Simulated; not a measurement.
# O2Cs2Cu2, r2SCAN +U: a self-consistent calculation at fixed positions

Program: an electronic-structure code (development build), plane waves with its own PAW datasets. The cell matches entry 1536681 of the Crystallography Open Database, at 0.992 times its volume per atom.

## Input

Lengths are in Å, energies in eV and positions fractional. Keys for the starting density, mixing and convergence are left out.

```yaml
crystal:
  lattice:
    - [-5.072293, 0.0, 0.0]
    - [0.0, 0.0, 5.883102]
    - [0.0, 5.105204, 2.941551]
  atoms:
    - { symbol: O, position: [0.75, 0.1337, 0.7342] }
    - { symbol: O, position: [0.25, 0.8679, 0.2658] }
    - { symbol: Cs, position: [0.75, 0.6725, 0.655] }
    - { symbol: Cs, position: [0.25, 0.3275, 0.345] }
    - { symbol: Cu, position: [0.0, 0.0062, 0.0] }
    - { symbol: Cu, position: [0.5, 0.0062, 0.0] }
kpoints:
  mp_grid: { grid: [4, 4, 4], shift: [0.0, 0.0, 0.0] }
magnetization:
  spin_polarized: false
scf:
  occupations: { method: methfessel_paxton, width: 0.0666 }
  lower_state_search: "off"
hamiltonian:
  pseudopotentials: { kind: paw }
  xc: r2scan
  hubbard:
    projectors: all-electron-ortho-atomic
    sites: [{ species: Cu, l: d, u_eff: 1.83 }]
basis:
  ecutwfc: 500
```

## Result

- Free energy: -25772.0615 eV per cell, -4295.3436 eV per atom (its zero depends on the PAW datasets)
- Energy extrapolated to zero smearing: -25772.0615 eV per cell
- Valence electrons: 68
- k-points at the start of the run: 21
- Spin: not polarised

Electrons near each atom are the smooth valence density's integral over a sphere (radii in Å: O 0.95, Cs 1.40, Cu 1.40). The spheres may overlap, only waves up to 11 Å⁻¹ are summed, and the values aren't ionic charges.

| Atom | Electrons |
|---|---|
| O 1 | 5.65 |
| O 2 | 5.65 |
| Cs 3 | 6.70 |
| Cs 4 | 6.70 |
| Cu 5 | 19.10 |
| Cu 6 | 19.10 |

Eigenvalues of the Hubbard occupation matrices (for one spin):

- Cu 5 3d: 0.85 0.99 1.00 1.00 1.00
- Cu 6 3d: 0.85 0.99 1.00 1.00 1.00

Long-wave Fourier components of the smooth valence density, as the integral over the cell of the density times exp(-iG·r), in electrons:

| h k l | d, Å | Re | Im |
|---|---|---|---|
| 0 0 1 | 5.105 | 26.4 | 0.00 |
| 0 1 0 | 5.098 | 36.3 | -1.38 |
| 0 1 1 | 5.098 | 36.3 | -1.38 |
| 1 0 1 | 3.598 | -16.9 | 0.00 |
| 1 0 -1 | 3.598 | 16.9 | 0.00 |
| 1 1 0 | 3.595 | 0.23 | -0.03 |
| 1 1 1 | 3.595 | -0.23 | 0.03 |
| 1 -1 0 | 3.595 | -0.23 | -0.03 |
| 1 -1 -1 | 3.595 | 0.23 | 0.03 |
| 0 1 2 | 2.946 | 27.3 | -1.09 |
| 0 1 -1 | 2.946 | 27.3 | -1.09 |
| 0 2 1 | 2.942 | 43.3 | -2.34 |
| 0 0 2 | 2.553 | 17.6 | 0.00 |
| 0 2 0 | 2.549 | 23.6 | -2.08 |

This state isn't known to be the ground state.
